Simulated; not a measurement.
# In2Sb2O4Cl2, a composed functional: a self-consistent calculation at fixed positions

Program: an electronic-structure code (development build), plane waves with its own PAW datasets. The cell is a known structure type with other elements put in, then strained and with its atoms displaced. It was generated, and needn't be a real material.

## Input

Lengths are in Å, energies in eV and positions fractional. Keys for the starting density, mixing and convergence are left out.

```yaml
crystal:
  lattice:
    - [5.632358, -0.01565, 0.156006]
    - [2.833279, -5.949857, 0.32091]
    - [-0.15169, 0.216146, -5.004936]
  atoms:
    - { symbol: In, position: [0.389419, 0.277074, 0.756958] }
    - { symbol: In, position: [0.581103, 0.795503, 0.26675] }
    - { symbol: Sb, position: [0.087951, 0.83578, 0.756616] }
    - { symbol: Sb, position: [0.904437, 0.201819, 0.296062] }
    - { symbol: O, position: [0.218555, 0.004465, 0.955341] }
    - { symbol: O, position: [0.790344, 0.972376, 0.446788] }
    - { symbol: O, position: [0.83304, 0.995776, 0.01977] }
    - { symbol: O, position: [0.235322, 0.99693, 0.526709] }
    - { symbol: Cl, position: [0.720344, 0.534909, 0.778061] }
    - { symbol: Cl, position: [0.296145, 0.449197, 0.257111] }
kpoints:
  mp_grid: { grid: [4, 3, 4], shift: [0.0, 0.5, 0.0] }
magnetization:
  spin_polarized: false
scf:
  occupations: { method: fermi_dirac, width: 0.0413 }
  lower_state_search: "off"
hamiltonian:
  pseudopotentials: { kind: paw }
  xc: { exchange: r2scan, correlation: pbesol }
basis:
  ecutwfc: 500
```

## Result

- Free energy: -28709.9768 eV per cell, -2870.9977 eV per atom (its zero depends on the PAW datasets)
- Energy extrapolated to zero smearing: -28709.9714 eV per cell
- Valence electrons: 94
- k-points at the start of the run: 26
- Spin: not polarised

Electrons near each atom are the smooth valence density's integral over a sphere (radii in Å: In 1.40, Sb 1.40, O 0.95, Cl 1.28). The spheres may overlap, only waves up to 11 Å⁻¹ are summed, and the values aren't ionic charges.

| Atom | Electrons |
|---|---|
| In 1 | 11.23 |
| In 2 | 11.28 |
| Sb 3 | 13.98 |
| Sb 4 | 13.15 |
| O 5 | 5.88 |
| O 6 | 5.77 |
| O 7 | 5.89 |
| O 8 | 5.77 |
| Cl 9 | 6.24 |
| Cl 10 | 6.26 |

Long-wave Fourier components of the smooth valence density, as its integral over the cell times exp(-iG·r), in electrons:

| h k l | d, Å | Re | Im |
|---|---|---|---|
| 0 1 0 | 5.926 | 22.4 | -0.94 |
| 1 1 0 | 5.085 | 11.6 | -0.65 |
| 1 0 0 | 5.078 | 6.13 | -1.83 |
| 0 0 1 | 4.986 | -2.60 | 0.52 |
| 0 1 -1 | 3.983 | 1.95 | 3.03 |
| 1 1 -1 | 3.728 | 12.1 | -1.33 |
| 0 1 1 | 3.667 | -4.34 | -0.55 |
| 1 0 -1 | 3.587 | -16.1 | -3.15 |
| 1 0 1 | 3.529 | 16.4 | -0.15 |
| 1 1 1 | 3.413 | -10.1 | 4.58 |
| 1 2 0 | 3.236 | 13.5 | -3.91 |
| 1 -1 0 | 3.230 | 14.4 | 0.71 |
| 0 2 0 | 2.963 | -0.97 | 11.5 |
| 1 2 -1 | 2.850 | 30.3 | -2.63 |

This state isn't known to be the ground state.
